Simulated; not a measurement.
# Sc2S6Er2, PBE: a self-consistent calculation at fixed positions

Program: an electronic-structure code (development build), plane waves with its own PAW datasets. The cell is a known structure type with other elements put in, then strained and with its atoms displaced. It was generated, and needn't be a real material.

## Input

Lengths are in Å, energies in eV and positions fractional. Keys for the starting density, mixing and convergence are left out.

```yaml
crystal:
  lattice:
    - [3.790649, 0.05493, -0.034167]
    - [1.806906, -6.090096, 0.01305]
    - [0.082845, 0.045392, -9.381672]
  atoms:
    - { symbol: Sc, position: [0.018672, 0.9931, 0.995342] }
    - { symbol: Sc, position: [0.022935, 0.99116, 0.499463] }
    - { symbol: S, position: [0.351825, 0.281724, 0.9434] }
    - { symbol: S, position: [0.675612, 0.711757, 0.442162] }
    - { symbol: S, position: [0.641931, 0.711519, 0.067872] }
    - { symbol: S, position: [0.353283, 0.293338, 0.55885] }
    - { symbol: S, position: [0.099046, 0.823368, 0.745852] }
    - { symbol: S, position: [0.929104, 0.177579, 0.237555] }
    - { symbol: Er, position: [0.73489, 0.509097, 0.742634] }
    - { symbol: Er, position: [0.243747, 0.509837, 0.247189] }
kpoints:
  mp_grid: { grid: [5, 3, 2], shift: [0.0, 0.0, 0.0] }
magnetization:
  spin_polarized: false
scf:
  occupations: { method: fermi_dirac }
  lower_state_search: "off"
hamiltonian:
  pseudopotentials: { kind: paw }
  xc: pbe
basis:
  ecutwfc: 420
```

## Result

- Free energy: -33874.1785 eV per cell, -3387.4178 eV per atom (its zero depends on the PAW datasets)
- Energy extrapolated to zero smearing: -33873.5483 eV per cell
- Valence electrons: 102
- k-points at the start of the run: 16
- Spin: not polarised

Electrons near each atom are the smooth valence density's integral over a sphere (radii in Å: Sc 1.40, S 1.32, Er 1.40). The spheres may overlap, only waves up to 11 Å⁻¹ are summed, and the values aren't ionic charges.

| Atom | Electrons |
|---|---|
| Sc 1 | 9.53 |
| Sc 2 | 9.47 |
| S 3 | 5.29 |
| S 4 | 5.35 |
| S 5 | 5.34 |
| S 6 | 5.31 |
| S 7 | 5.44 |
| S 8 | 5.36 |
| Er 9 | 19.89 |
| Er 10 | 19.89 |

Long-wave Fourier components of the smooth valence density, as its integral over the cell times exp(-iG·r), in electrons:

| h k l | d, Å | Re | Im |
|---|---|---|---|
| 0 0 1 | 9.380 | -0.40 | -0.08 |
| 0 1 0 | 6.115 | -20.5 | 3.17 |
| 0 1 -1 | 5.145 | 2.58 | -1.12 |
| 0 1 1 | 5.101 | -0.64 | -0.43 |
| 0 0 2 | 4.690 | -15.3 | -3.18 |
| 0 1 -2 | 3.739 | 41.5 | -4.08 |
| 0 1 2 | 3.705 | 41.5 | 0.93 |
| 1 0 0 | 3.649 | 11.4 | -2.24 |
| 1 1 0 | 3.590 | 11.7 | -1.37 |
| 1 0 1 | 3.424 | -24.1 | -3.34 |
| 1 0 -1 | 3.378 | 23.6 | 1.11 |
| 1 1 1 | 3.369 | 24.4 | 1.33 |
| 1 1 -1 | 3.337 | -23.4 | -0.61 |
| 0 0 3 | 3.127 | 0.42 | 0.32 |

This state isn't known to be the ground state.
